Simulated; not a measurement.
# Br8Pr5, r2SCAN +U: a self-consistent calculation at fixed positions

Program: an electronic-structure code (development build), plane waves with its own PAW datasets. The cell is a known structure type with other elements put in, at an estimated volume. It was generated, and needn't be a real material.

## Input

Lengths are in Å, energies in eV and positions fractional. Keys for the starting density, mixing and convergence are left out.

```yaml
crystal:
  lattice:
    - [0.0, 3.920272, 0.0]
    - [1.243729, -1.960136, 9.919903]
    - [10.516873, -1.960136, 0.0]
  atoms:
    - { symbol: Br, position: [0.9605, 0.165, 0.756] }
    - { symbol: Br, position: [0.0395, 0.835, 0.244] }
    - { symbol: Pr, position: [0.84, 0.3546, 0.3254] }
    - { symbol: Pr, position: [0.16, 0.6454, 0.6746] }
    - { symbol: Br, position: [0.6371, 0.1758, 0.0984] }
    - { symbol: Br, position: [0.3629, 0.8242, 0.9016] }
    - { symbol: Pr, position: [0.5148, 0.6389, 0.3907] }
    - { symbol: Pr, position: [0.4852, 0.3611, 0.6093] }
    - { symbol: Br, position: [0.3324, 0.5036, 0.1612] }
    - { symbol: Br, position: [0.6676, 0.4964, 0.8388] }
    - { symbol: Br, position: [0.2946, 0.1602, 0.429] }
    - { symbol: Br, position: [0.7054, 0.8398, 0.571] }
    - { symbol: Pr, position: [0.0, 0.0, 0.0] }
kpoints:
  mp_grid: { grid: [5, 2, 2], shift: [0.0, 0.5, 0.5] }
magnetization:
  spin_polarized: false
scf:
  occupations: { method: fermi_dirac, width: 0.0275 }
hamiltonian:
  pseudopotentials: { kind: paw }
  xc: r2scan
  hubbard:
    projectors: all-electron-ortho-atomic
    sites: [{ species: Pr, l: f, u_eff: 4.42 }]
basis:
  ecutwfc: 500
```

## Result

- Free energy: -57096.5530 eV per cell, -4392.0425 eV per atom (its zero depends on the PAW datasets)
- Energy extrapolated to zero smearing: -57096.5465 eV per cell
- Valence electrons: 121
- k-points at the start of the run: 10 (the crystal's symmetry wasn't imposed)
- Spin: not polarised

Electrons near each atom are the smooth valence density's integral over a sphere (radii in Å: Br 1.40, Pr 1.40). The spheres may overlap, only waves up to 11 Å⁻¹ are summed, and the values aren't ionic charges.

| Atom | Electrons |
|---|---|
| Br 1 | 6.17 |
| Br 2 | 6.17 |
| Pr 3 | 10.44 |
| Pr 4 | 10.44 |
| Br 5 | 6.17 |
| Br 6 | 6.17 |
| Pr 7 | 10.44 |
| Pr 8 | 10.44 |
| Br 9 | 6.19 |
| Br 10 | 6.20 |
| Br 11 | 6.20 |
| Br 12 | 6.20 |
| Pr 13 | 10.34 |

Eigenvalues of the Hubbard occupation matrices (for one spin):

- Pr 3 4f: 0.00 0.01 0.01 0.01 0.02 0.02 0.99
- Pr 4 4f: 0.01 0.01 0.01 0.01 0.02 0.03 0.99
- Pr 7 4f: 0.00 0.01 0.01 0.01 0.01 0.02 0.99
- Pr 8 4f: 0.00 0.00 0.01 0.01 0.01 0.02 0.99
- Pr 13 4f: 0.01 0.01 0.01 0.02 0.02 0.03 0.99

Long-wave Fourier components of the smooth valence density, as its integral over the cell times exp(-iG·r), in electrons:

| h k l | d, Å | Re | Im |
|---|---|---|---|
| 0 0 1 | 10.435 | -11.3 | 0.00 |
| 0 1 0 | 9.920 | -11.6 | 0.00 |
| 0 1 1 | 7.683 | 15.8 | 0.00 |
| 0 1 -1 | 6.781 | 24.4 | 0.00 |
| 0 0 2 | 5.218 | -2.72 | 0.00 |
| 0 2 0 | 4.960 | -3.53 | 0.00 |
| 0 1 2 | 4.874 | 14.1 | 0.00 |
| 0 2 1 | 4.713 | 20.8 | 0.00 |
| 0 1 -2 | 4.398 | 18.2 | -0.01 |
| 0 2 -1 | 4.278 | 11.8 | 0.01 |
| 0 2 2 | 3.841 | 7.86 | 0.01 |
| 1 0 0 | 3.799 | -3.26 | -0.01 |
| 1 -1 -1 | 3.799 | -3.26 | 0.02 |
| 1 0 -1 | 3.766 | 6.87 | -0.01 |

A later search on this cell and these settings reached a state 1.1 meV per atom lower, so the state above isn't the ground state.
